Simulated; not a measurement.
# GdO2Rb, PBE: a self-consistent calculation at fixed positions

Program: an electronic-structure code (development build), plane waves with its own PAW datasets. The cell is strained, with displaced atoms. It was generated, and needn't be a real material.

## Input

Lengths are in Å, energies in eV and positions fractional. Keys for the starting density, mixing and convergence are left out.

```yaml
crystal:
  lattice:
    - [3.563166, -0.042669, 0.000111]
    - [-1.818535, 3.152365, 0.018118]
    - [-1.793696, 1.103614, 6.553071]
  atoms:
    - { symbol: Gd, position: [0.492554, 0.502241, 0.516532] }
    - { symbol: O, position: [0.245902, 0.794439, 0.664996] }
    - { symbol: O, position: [0.771071, 0.214505, 0.328314] }
    - { symbol: Rb, position: [0.981798, 0.989457, 0.00587] }
kpoints:
  mp_grid: { grid: [6, 6, 3], shift: [0.5, 0.0, 0.0] }
magnetization:
  spin_polarized: false
scf:
  occupations: { method: fermi_dirac }
  lower_state_search: "off"
hamiltonian:
  pseudopotentials: { kind: paw }
  xc: pbe
basis:
  ecutwfc: 420
```

## Result

- Free energy: -13732.2919 eV per cell, -3433.0730 eV per atom (its zero depends on the PAW datasets)
- Energy extrapolated to zero smearing: -13731.9173 eV per cell
- Valence electrons: 39
- k-points at the start of the run: 54
- Spin: not polarised

Electrons near each atom are the smooth valence density's integral over a sphere (radii in Å: Gd 1.40, O 0.95, Rb 1.40). The spheres may overlap, only waves up to 11 Å⁻¹ are summed, and the values aren't ionic charges.

| Atom | Electrons |
|---|---|
| Gd 1 | 15.96 |
| O 2 | 5.66 |
| O 3 | 5.59 |
| Rb 4 | 7.50 |

Long-wave Fourier components of the smooth valence density, as its integral over the cell times exp(-iG·r), in electrons:

| h k l | d, Å | Re | Im |
|---|---|---|---|
| 0 0 1 | 6.547 | -13.9 | 1.19 |
| 0 0 2 | 3.273 | 10.6 | -2.89 |
| 1 -1 -1 | 3.092 | -4.59 | -1.47 |
| 0 1 0 | 3.086 | -4.10 | 0.38 |
| 1 0 0 | 3.031 | -5.65 | -0.05 |
| 0 1 1 | 2.993 | 5.75 | -1.05 |
| 1 -1 0 | 2.976 | 5.94 | 1.06 |
| 1 0 -1 | 2.921 | 6.03 | 2.76 |
| 1 -1 -2 | 2.645 | 18.9 | 2.47 |
| 0 1 -1 | 2.626 | 18.7 | 0.89 |
| 1 0 1 | 2.607 | 19.5 | -0.49 |
| 0 1 2 | 2.462 | -0.06 | 1.98 |
| 1 -1 1 | 2.440 | 0.08 | 0.39 |
| 1 0 -2 | 2.409 | 0.73 | -2.19 |

This state isn't known to be the ground state.
